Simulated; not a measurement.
# Ta6Al2C4, PBEsol: a self-consistent calculation at fixed positions

Program: an electronic-structure code (development build), plane waves with its own PAW datasets. The cell is strained, with displaced atoms. It was generated, and needn't be a real material.

## Input

Lengths are in Å, energies in eV and positions fractional. Keys for the starting density, mixing and convergence are left out.

```yaml
crystal:
  lattice:
    - [3.141216, 0.066992, -0.077892]
    - [-1.512591, 2.622753, 0.03285]
    - [-0.482365, -0.043594, 19.04657]
  atoms:
    - { symbol: Ta, position: [0.656665, 0.329568, 0.63408] }
    - { symbol: Ta, position: [0.330105, 0.678461, 0.135592] }
    - { symbol: Ta, position: [0.679921, 0.35061, 0.864734] }
    - { symbol: Ta, position: [0.328509, 0.664877, 0.367695] }
    - { symbol: Ta, position: [0.99948, 0.01102, 0.500569] }
    - { symbol: Ta, position: [0.00938, 0.020157, 0.002725] }
    - { symbol: Al, position: [0.007265, 0.019215, 0.75164] }
    - { symbol: Al, position: [0.985614, 0.981537, 0.250483] }
    - { symbol: C, position: [0.325184, 0.67603, 0.571122] }
    - { symbol: C, position: [0.659922, 0.32588, 0.06992] }
    - { symbol: C, position: [0.333296, 0.671536, 0.932346] }
    - { symbol: C, position: [0.66348, 0.344537, 0.432162] }
kpoints:
  mp_grid: { grid: [6, 7, 1], shift: [0.5, 0.0, 0.5] }
magnetization:
  spin_polarized: false
scf:
  occupations: { method: fermi_dirac }
  lower_state_search: "off"
hamiltonian:
  pseudopotentials: { kind: paw }
  xc: pbesol
basis:
  ecutwfc: 420
```

## Result

- Free energy: -60881.9681 eV per cell, -5073.4973 eV per atom (its zero depends on the PAW datasets)
- Energy extrapolated to zero smearing: -60881.9276 eV per cell
- Valence electrons: 100
- k-points at the start of the run: 21
- Spin: not polarised

Electrons near each atom are the smooth valence density's integral over a sphere (radii in Å: Ta 1.40, Al 1.40, C 1.06). The spheres may overlap, only waves up to 11 Å⁻¹ are summed, and the values aren't ionic charges.

| Atom | Electrons |
|---|---|
| Ta 1 | 11.55 |
| Ta 2 | 11.51 |
| Ta 3 | 11.46 |
| Ta 4 | 11.53 |
| Ta 5 | 11.69 |
| Ta 6 | 11.67 |
| Al 7 | 2.24 |
| Al 8 | 2.22 |
| C 9 | 4.14 |
| C 10 | 4.13 |
| C 11 | 4.05 |
| C 12 | 4.14 |

Long-wave Fourier components of the smooth valence density, as the integral over the cell of the density times exp(-iG·r), in electrons:

| h k l | d, Å | Re | Im |
|---|---|---|---|
| 0 0 1 | 19.029 | -0.23 | -0.07 |
| 0 0 2 | 9.514 | 23.0 | -0.56 |
| 0 0 3 | 6.343 | -0.51 | -0.67 |
| 0 0 4 | 4.757 | -17.4 | -0.31 |
| 0 0 5 | 3.806 | 1.15 | -0.82 |
| 0 0 6 | 3.171 | 13.7 | -0.53 |
| 1 0 0 | 2.752 | -3.29 | -0.56 |
| 1 0 -1 | 2.742 | 12.5 | 0.08 |
| 0 0 7 | 2.718 | 0.37 | -0.32 |
| 1 0 1 | 2.707 | -11.5 | -0.13 |
| 1 0 -2 | 2.677 | 9.75 | -1.03 |
| 0 1 0 | 2.654 | -3.55 | -0.56 |
| 1 -1 0 | 2.651 | -3.88 | 0.05 |
| 1 -1 -1 | 2.640 | -11.5 | -0.37 |

This state isn't known to be the ground state.
